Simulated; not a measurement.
# Rb2Cr2Cl5Br, r2SCAN: a self-consistent calculation at fixed positions

Program: an electronic-structure code (development build), plane waves with its own PAW datasets. The cell is a crystal's, with a point defect. It was generated, and needn't be a real material.

## Input

Lengths are in Å, energies in eV and positions fractional. Keys for the starting density, mixing and convergence are left out.

```yaml
crystal:
  lattice:
    - [3.739916, 6.498925, 0.007552]
    - [-3.73685, 6.497155, 0.00979]
    - [-0.001919, 0.008588, 6.426271]
  atoms:
    - { symbol: Rb, position: [0.33461, 0.334577, 0.742285] }
    - { symbol: Rb, position: [0.670394, 0.662345, 0.254285] }
    - { symbol: Cr, position: [0.99378, 0.011329, 0.991746], spin: 3.0 }
    - { symbol: Cr, position: [0.998461, 0.009587, 0.518461], spin: 3.0 }
    - { symbol: Cl, position: [0.15947, 0.67509, 0.25929] }
    - { symbol: Cl, position: [0.317771, 0.853643, 0.781138] }
    - { symbol: Cl, position: [0.146981, 0.133816, 0.299601] }
    - { symbol: Cl, position: [0.863131, 0.293676, 0.770862] }
    - { symbol: Br, position: [0.668171, 0.144367, 0.261891] }
    - { symbol: Cl, position: [0.843566, 0.833176, 0.786771] }
kpoints:
  mp_grid: { grid: [3, 3, 3], shift: [0.0, 0.0, 0.0] }
magnetization:
  spin_polarized: true
scf:
  occupations: { method: fermi_dirac }
hamiltonian:
  pseudopotentials: { kind: paw }
  xc: r2scan
total_charge: -2
basis:
  ecutwfc: 500
```

## Result

- Free energy: -21537.3423 eV per cell, -2153.7342 eV per atom (its zero depends on the PAW datasets)
- Energy extrapolated to zero smearing: -21537.3264 eV per cell
- Valence electrons: 90
- k-points at the start of the run: 14
- Spin: collinear
- Total spin moment of the cell: about 0.0 μB

Electrons near each atom are the smooth valence density's integral over a sphere (radii in Å: Rb 1.40, Cr 1.40, Cl 1.28, Br 1.40). The spheres may overlap, only waves up to 11 Å⁻¹ are summed, and the values aren't ionic charges. The spin moments are the program's own, from other spheres that don't overlap.

| Atom | Electrons | Spin moment, μB |
|---|---|---|
| Rb 1 | 7.45 | 0.00 |
| Rb 2 | 7.45 | 0.00 |
| Cr 3 | 13.26 | 3.80 |
| Cr 4 | 13.28 | -3.74 |
| Cl 5 | 6.26 | -0.01 |
| Cl 6 | 6.30 | 0.00 |
| Cl 7 | 6.36 | -0.01 |
| Cl 8 | 6.37 | 0.01 |
| Br 9 | 6.20 | -0.01 |
| Cl 10 | 6.29 | 0.01 |

Long-wave Fourier components of the smooth valence density, as its integral over the cell times exp(-iG·r), in electrons:

| h k l | d, Å | Re | Im |
|---|---|---|---|
| 1 1 0 | 6.498 | 26.0 | -1.27 |
| 1 0 0 | 6.482 | 27.2 | -0.07 |
| 0 1 0 | 6.479 | 27.9 | -1.14 |
| 0 0 1 | 6.426 | 0.26 | 2.32 |
| 1 1 1 | 4.575 | -1.23 | 2.16 |
| 0 1 1 | 4.567 | 4.11 | 4.87 |
| 1 0 1 | 4.566 | 2.59 | 4.74 |
| 1 1 -1 | 4.563 | 2.53 | -0.83 |
| 1 0 -1 | 4.562 | -2.57 | -0.09 |
| 0 1 -1 | 4.559 | -3.80 | 0.04 |
| 2 1 0 | 3.749 | 23.7 | -3.24 |
| 1 2 0 | 3.748 | 22.7 | -5.14 |
| 1 -1 0 | 3.738 | 23.6 | 2.09 |
| 2 2 0 | 3.249 | 1.09 | -4.41 |

This state isn't known to be the ground state.
